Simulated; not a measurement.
# Ni2S2Tl, r2SCAN: a self-consistent calculation at fixed positions

Program: an electronic-structure code (development build), plane waves with its own PAW datasets. The cell is strained, with displaced atoms. It was generated, and needn't be a real material.

## Input

Lengths are in Å, energies in eV and positions fractional. Keys for the starting density, mixing and convergence are left out.

```yaml
crystal:
  lattice:
    - [-0.014145, 3.812753, -0.01878]
    - [3.885491, -0.014145, 0.037508]
    - [1.872516, 1.930926, -6.604455]
  atoms:
    - { symbol: Ni, position: [0.748793, 0.246422, 0.510858] }
    - { symbol: Ni, position: [0.254243, 0.73459, 0.491835] }
    - { symbol: S, position: [0.347223, 0.358084, 0.271811] }
    - { symbol: S, position: [0.634541, 0.627684, 0.725305] }
    - { symbol: Tl, position: [0.99439, 0.014121, 0.009332] }
kpoints:
  mp_grid: { grid: [5, 5, 3], shift: [0.5, 0.5, 0.0] }
magnetization:
  spin_polarized: false
scf:
  occupations: { method: cold, width: 0.1851 }
  lower_state_search: "off"
hamiltonian:
  pseudopotentials: { kind: paw }
  xc: r2scan
basis:
  ecutwfc: 500
```

## Result

- Free energy: -24961.6131 eV per cell, -4992.3226 eV per atom (its zero depends on the PAW datasets)
- Energy extrapolated to zero smearing: -24961.6111 eV per cell
- Valence electrons: 61
- k-points at the start of the run: 38
- Spin: not polarised

Electrons near each atom are the smooth valence density's integral over a sphere (radii in Å: Ni 1.38, S 1.32, Tl 1.40). The spheres may overlap, only waves up to 11 Å⁻¹ are summed, and the values aren't ionic charges.

| Atom | Electrons |
|---|---|
| Ni 1 | 17.50 |
| Ni 2 | 17.49 |
| S 3 | 5.29 |
| S 4 | 5.28 |
| Tl 5 | 11.18 |

Long-wave Fourier components of the smooth valence density, as its integral over the cell times exp(-iG·r), in electrons:

| h k l | d, Å | Re | Im |
|---|---|---|---|
| 0 0 1 | 6.613 | -24.0 | -0.38 |
| 0 1 0 | 3.747 | 2.59 | -1.02 |
| 0 1 1 | 3.708 | 6.64 | -1.31 |
| 1 0 1 | 3.673 | 2.31 | -0.47 |
| 1 0 0 | 3.654 | 3.52 | 0.05 |
| 0 0 2 | 3.306 | 30.0 | -1.48 |
| 0 1 -1 | 2.943 | 10.4 | -0.10 |
| 1 0 2 | 2.897 | 13.3 | -0.31 |
| 0 1 2 | 2.887 | 6.39 | -1.26 |
| 1 0 -1 | 2.870 | 12.7 | 0.81 |
| 1 -1 0 | 2.731 | -15.3 | 2.62 |
| 1 1 1 | 2.711 | -15.3 | -1.27 |
| 1 -1 1 | 2.542 | 30.2 | -1.57 |
| 1 1 0 | 2.514 | 29.7 | 0.87 |

This state isn't known to be the ground state.
